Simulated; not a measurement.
# Sr6As8, a composed functional: a self-consistent calculation at fixed positions

Program: an electronic-structure code (development build), plane waves with its own PAW datasets. The cell is a known structure type with other elements put in, then strained and with its atoms displaced. It was generated, and needn't be a real material.

## Input

Lengths are in Å, energies in eV and positions fractional. Keys for the starting density, mixing and convergence are left out.

```yaml
crystal:
  lattice:
    - [-7.666885, -0.221647, 2.981487]
    - [-0.004609, 0.010763, 5.951686]
    - [0.273495, 8.800926, 2.991853]
  atoms:
    - { symbol: Sr, position: [0.003906, 0.25018, 0.001448] }
    - { symbol: Sr, position: [0.502787, 0.511268, 0.500172] }
    - { symbol: As, position: [0.837529, 0.82325, 0.997452] }
    - { symbol: As, position: [0.164666, 0.677273, 0.999393] }
    - { symbol: As, position: [0.664367, 0.927029, 0.493653] }
    - { symbol: As, position: [0.340125, 0.084243, 0.502585] }
    - { symbol: Sr, position: [0.504638, 0.162885, 0.170976] }
    - { symbol: Sr, position: [0.49729, 0.832186, 0.835104] }
    - { symbol: Sr, position: [0.993935, 0.911987, 0.668525] }
    - { symbol: Sr, position: [0.002361, 0.573528, 0.337296] }
    - { symbol: As, position: [0.317453, 0.43078, 0.848837] }
    - { symbol: As, position: [0.68218, 0.598881, 0.149426] }
    - { symbol: As, position: [0.18314, 0.003285, 0.350526] }
    - { symbol: As, position: [0.818944, 0.523587, 0.657667] }
kpoints:
  mp_grid: { grid: [3, 4, 2], shift: [0.0, 0.5, 0.0] }
magnetization:
  spin_polarized: false
scf:
  occupations: { method: fermi_dirac }
  lower_state_search: "off"
hamiltonian:
  pseudopotentials: { kind: paw }
  xc: { exchange: r2scan, correlation: pbe }
basis:
  ecutwfc: 500
```

## Result

- Free energy: -60256.3877 eV per cell, -4304.0277 eV per atom (its zero depends on the PAW datasets)
- Energy extrapolated to zero smearing: -60256.3860 eV per cell
- Valence electrons: 180
- k-points at the start of the run: 12
- Spin: not polarised

Electrons near each atom are the smooth valence density's integral over a sphere (radii in Å: Sr 1.40, As 1.40). The spheres may overlap, only waves up to 11 Å⁻¹ are summed, and the values aren't ionic charges.

| Atom | Electrons |
|---|---|
| Sr 1 | 8.02 |
| Sr 2 | 8.03 |
| As 3 | 14.30 |
| As 4 | 14.25 |
| As 5 | 14.29 |
| As 6 | 14.35 |
| Sr 7 | 8.03 |
| Sr 8 | 8.03 |
| Sr 9 | 8.03 |
| Sr 10 | 8.02 |
| As 11 | 14.23 |
| As 12 | 14.28 |
| As 13 | 14.31 |
| As 14 | 14.25 |

Long-wave Fourier components of the smooth valence density, as the integral over the cell of the density times exp(-iG·r), in electrons:

| h k l | d, Å | Re | Im |
|---|---|---|---|
| 0 0 1 | 8.784 | 0.29 | 0.40 |
| 1 0 0 | 7.654 | -0.17 | 0.27 |
| 1 0 -1 | 5.953 | 14.8 | -0.80 |
| 1 0 1 | 5.604 | 14.9 | 0.80 |
| 0 1 1 | 5.326 | -28.1 | 1.41 |
| 1 1 0 | 5.321 | -27.6 | -0.36 |
| 1 1 1 | 5.264 | 0.30 | 26.3 |
| 0 1 0 | 5.249 | 0.26 | 26.7 |
| 0 0 2 | 4.392 | 32.5 | 1.80 |
| 0 1 2 | 4.078 | 22.2 | 23.5 |
| 1 1 -1 | 4.066 | 22.1 | 19.9 |
| 1 1 2 | 3.991 | -22.0 | 20.6 |
| 0 1 -1 | 3.975 | -22.1 | 24.6 |
| 1 0 -2 | 3.913 | -39.7 | -0.84 |

This state isn't known to be the ground state.
